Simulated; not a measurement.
# In3S6Ni, r2SCAN: a self-consistent calculation at fixed positions

Program: an electronic-structure code (development build), plane waves with its own PAW datasets. The cell is a known structure type with other elements put in, at an estimated volume. It was generated, and needn't be a real material.

## Input

Lengths are in Å, energies in eV and positions fractional. Keys for the starting density, mixing and convergence are left out.

```yaml
crystal:
  lattice:
    - [6.134216, 0.0, 0.0]
    - [-3.067108, 5.312387, 0.0]
    - [-3.067108, 1.770796, 5.904704]
  atoms:
    - { symbol: In, position: [0.337, 0.663, 0.011] }
    - { symbol: In, position: [0.663, 0.337, 0.989] }
    - { symbol: S, position: [0.583, 0.76, 0.741] }
    - { symbol: S, position: [0.24, 0.082, 0.741] }
    - { symbol: S, position: [0.918, 0.417, 0.741] }
    - { symbol: S, position: [0.417, 0.24, 0.259] }
    - { symbol: S, position: [0.76, 0.918, 0.259] }
    - { symbol: S, position: [0.082, 0.583, 0.259] }
    - { symbol: In, position: [0.0, 0.0, 0.0] }
    - { symbol: Ni, position: [0.5, 0.5, 0.5] }
kpoints:
  mp_grid: { grid: [4, 4, 3], shift: [0.5, 0.5, 0.0] }
magnetization:
  spin_polarized: false
scf:
  occupations: { method: cold, width: 0.0385 }
  lower_state_search: "off"
hamiltonian:
  pseudopotentials: { kind: paw }
  xc: r2scan
basis:
  ecutwfc: 500
```

## Result

- Free energy: -28119.3169 eV per cell, -2811.9317 eV per atom (its zero depends on the PAW datasets)
- Energy extrapolated to zero smearing: -28119.3159 eV per cell
- Valence electrons: 93
- k-points at the start of the run: 24
- Spin: not polarised

Electrons near each atom are the smooth valence density's integral over a sphere (radii in Å: In 1.40, S 1.32, Ni 1.38). The spheres may overlap, only waves up to 11 Å⁻¹ are summed, and the values aren't ionic charges.

| Atom | Electrons |
|---|---|
| In 1 | 11.56 |
| In 2 | 11.56 |
| S 3 | 5.38 |
| S 4 | 5.38 |
| S 5 | 5.38 |
| S 6 | 5.38 |
| S 7 | 5.38 |
| S 8 | 5.38 |
| In 9 | 11.61 |
| Ni 10 | 17.30 |

Long-wave Fourier components of the smooth valence density, as its integral over the cell times exp(-iG·r), in electrons:

| h k l | d, Å | Re | Im |
|---|---|---|---|
| 0 0 1 | 5.905 | 14.5 | 0.00 |
| 0 1 0 | 5.088 | -15.8 | 0.00 |
| 1 0 0 | 5.088 | -15.8 | 0.00 |
| 1 -1 -1 | 5.088 | -15.8 | 0.00 |
| 1 0 -1 | 4.556 | 16.3 | 0.00 |
| 1 -1 0 | 4.556 | 16.3 | 0.00 |
| 0 1 1 | 4.556 | 16.3 | 0.00 |
| 0 1 -1 | 3.402 | 12.9 | 0.00 |
| 1 0 1 | 3.402 | 12.9 | 0.00 |
| 1 -1 -2 | 3.402 | 12.9 | 0.00 |
| 1 1 0 | 3.067 | 28.5 | 0.00 |
| 1 -2 -1 | 3.067 | 28.5 | 0.00 |
| 2 -1 -1 | 3.067 | 28.5 | 0.00 |
| 0 0 2 | 2.952 | 20.3 | 0.00 |

This state isn't known to be the ground state.
